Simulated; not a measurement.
# Br4, PBE with spin-orbit coupling: a self-consistent calculation at fixed positions

Program: an electronic-structure code (development build), plane waves with its own PAW datasets. The cell is a known structure type with other elements put in, then strained and with its atoms displaced. It was generated, and needn't be a real material.

## Input

Lengths are in Å, energies in eV and positions fractional. Keys for the starting density, mixing and convergence are left out.

```yaml
crystal:
  lattice:
    - [1.779137, 2.978549, -0.000615]
    - [-1.819473, 3.001837, 0.05829]
    - [-0.190755, 0.107832, 11.88288]
  atoms:
    - { symbol: Br, position: [0.951164, 0.043023, 0.00639] }
    - { symbol: Br, position: [0.022439, 0.968338, 0.503381] }
    - { symbol: Br, position: [0.287374, 0.374924, 0.756153] }
    - { symbol: Br, position: [0.638812, 0.667723, 0.248187] }
kpoints:
  mp_grid: { grid: [6, 6, 2], shift: [0.0, 0.0, 0.5] }
magnetization:
  noncollinear: true
  spin_orbit: true
scf:
  occupations: { method: fermi_dirac, width: 0.0866 }
hamiltonian:
  pseudopotentials: { kind: paw_fr }
  xc: pbe
basis:
  ecutwfc: 420
```

## Result

- Free energy: -11131.5635 eV per cell, -2782.8909 eV per atom (its zero depends on the PAW datasets)
- Energy extrapolated to zero smearing: -11131.4486 eV per cell
- Valence electrons: 28
- k-points at the start of the run: 36
- Spin: spinor wavefunctions, with every site's spin moment under 0.01 μB

Electrons near each atom are the smooth valence density's integral over a sphere (radii in Å: Br 1.40). The spheres may overlap, only waves up to 11 Å⁻¹ are summed, and the values aren't ionic charges.

| Atom | Electrons |
|---|---|
| Br 1 | 5.71 |
| Br 2 | 5.71 |
| Br 3 | 5.71 |
| Br 4 | 5.71 |

Long-wave Fourier components of the smooth valence density, as its integral over the cell times exp(-iG·r), in electrons:

| h k l | d, Å | Re | Im |
|---|---|---|---|
| 0 0 1 | 11.877 | 0.32 | -0.13 |
| 0 0 2 | 5.938 | 0.00 | -0.38 |
| 0 0 3 | 3.959 | -0.63 | -0.21 |
| 0 1 0 | 3.100 | 2.17 | 0.28 |
| 1 0 0 | 3.065 | 3.06 | -0.13 |
| 0 1 1 | 3.027 | 4.22 | -1.99 |
| 1 1 0 | 2.990 | 3.10 | 0.02 |
| 1 0 -1 | 2.981 | -4.92 | 0.05 |
| 0 1 -1 | 2.972 | -4.38 | -0.68 |
| 0 0 4 | 2.969 | 10.7 | -0.95 |
| 1 0 1 | 2.955 | 4.55 | 2.16 |
| 1 1 1 | 2.912 | -4.73 | -0.51 |
| 1 1 -1 | 2.887 | 4.53 | 0.50 |
| 0 1 2 | 2.791 | 7.58 | -0.95 |

A later search on this cell and these settings reached a state 1.2 meV per atom lower, so the state above isn't the ground state.
